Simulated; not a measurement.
# Ge4Pt4Se4, r2SCAN: a self-consistent calculation at fixed positions

Program: an electronic-structure code (development build), plane waves with its own PAW datasets. The cell is strained, with displaced atoms. It was generated, and needn't be a real material.

## Input

Lengths are in Å, energies in eV and positions fractional. Keys for the starting density, mixing and convergence are left out.

```yaml
crystal:
  lattice:
    - [6.216515, -0.001907, -0.05498]
    - [-0.001925, 6.164731, 0.029812]
    - [-0.05477, 0.029419, 6.01851]
  atoms:
    - { symbol: Ge, position: [0.382756, 0.148793, 0.632223] }
    - { symbol: Ge, position: [0.603011, 0.842911, 0.119319] }
    - { symbol: Ge, position: [0.10703, 0.131749, 0.113219] }
    - { symbol: Ge, position: [0.863444, 0.871485, 0.625783] }
    - { symbol: Pt, position: [0.023765, 0.74487, 0.02839] }
    - { symbol: Pt, position: [0.007983, 0.251256, 0.479323] }
    - { symbol: Pt, position: [0.492016, 0.751247, 0.496839] }
    - { symbol: Pt, position: [0.514224, 0.27112, 0.995621] }
    - { symbol: Se, position: [0.62588, 0.384446, 0.392957] }
    - { symbol: Se, position: [0.374164, 0.619318, 0.89812] }
    - { symbol: Se, position: [0.859983, 0.356966, 0.881307] }
    - { symbol: Se, position: [0.107591, 0.615711, 0.37284] }
kpoints:
  mp_grid: { grid: [3, 3, 3], shift: [0.0, 0.0, 0.5] }
magnetization:
  spin_polarized: false
scf:
  occupations: { method: cold, width: 0.0429 }
  lower_state_search: "off"
hamiltonian:
  pseudopotentials: { kind: paw }
  xc: r2scan
basis:
  ecutwfc: 500
```

## Result

- Free energy: -89275.9089 eV per cell, -7439.6591 eV per atom (its zero depends on the PAW datasets)
- Energy extrapolated to zero smearing: -89275.9089 eV per cell
- Valence electrons: 192
- k-points at the start of the run: 14
- Spin: not polarised

Electrons near each atom are the smooth valence density's integral over a sphere (radii in Å: Ge 1.40, Pt 1.40, Se 1.40). The spheres may overlap, only waves up to 11 Å⁻¹ are summed, and the values aren't ionic charges.

| Atom | Electrons |
|---|---|
| Ge 1 | 12.94 |
| Ge 2 | 12.94 |
| Ge 3 | 13.00 |
| Ge 4 | 12.79 |
| Pt 5 | 17.21 |
| Pt 6 | 17.16 |
| Pt 7 | 17.10 |
| Pt 8 | 17.23 |
| Se 9 | 15.20 |
| Se 10 | 15.34 |
| Se 11 | 15.24 |
| Se 12 | 15.42 |

Long-wave Fourier components of the smooth valence density, as the integral over the cell of the density times exp(-iG·r), in electrons:

| h k l | d, Å | Re | Im |
|---|---|---|---|
| 1 0 0 | 6.216 | -1.22 | 0.36 |
| 0 1 0 | 6.165 | -11.9 | -1.10 |
| 0 0 1 | 6.018 | 2.03 | -4.23 |
| 1 -1 0 | 4.378 | -2.53 | 2.13 |
| 1 1 0 | 4.376 | 8.79 | -2.19 |
| 1 0 -1 | 4.363 | 1.50 | 4.11 |
| 0 1 1 | 4.327 | 4.49 | 4.23 |
| 0 1 -1 | 4.285 | -6.79 | -2.02 |
| 1 0 1 | 4.285 | -3.09 | -8.52 |
| 1 -1 -1 | 3.574 | -2.37 | -15.8 |
| 1 1 -1 | 3.549 | 11.3 | 13.3 |
| 1 1 1 | 3.530 | 6.15 | 14.5 |
| 1 -1 1 | 3.508 | -1.41 | -12.3 |
| 2 0 0 | 3.108 | 48.6 | -4.80 |

This state isn't known to be the ground state.
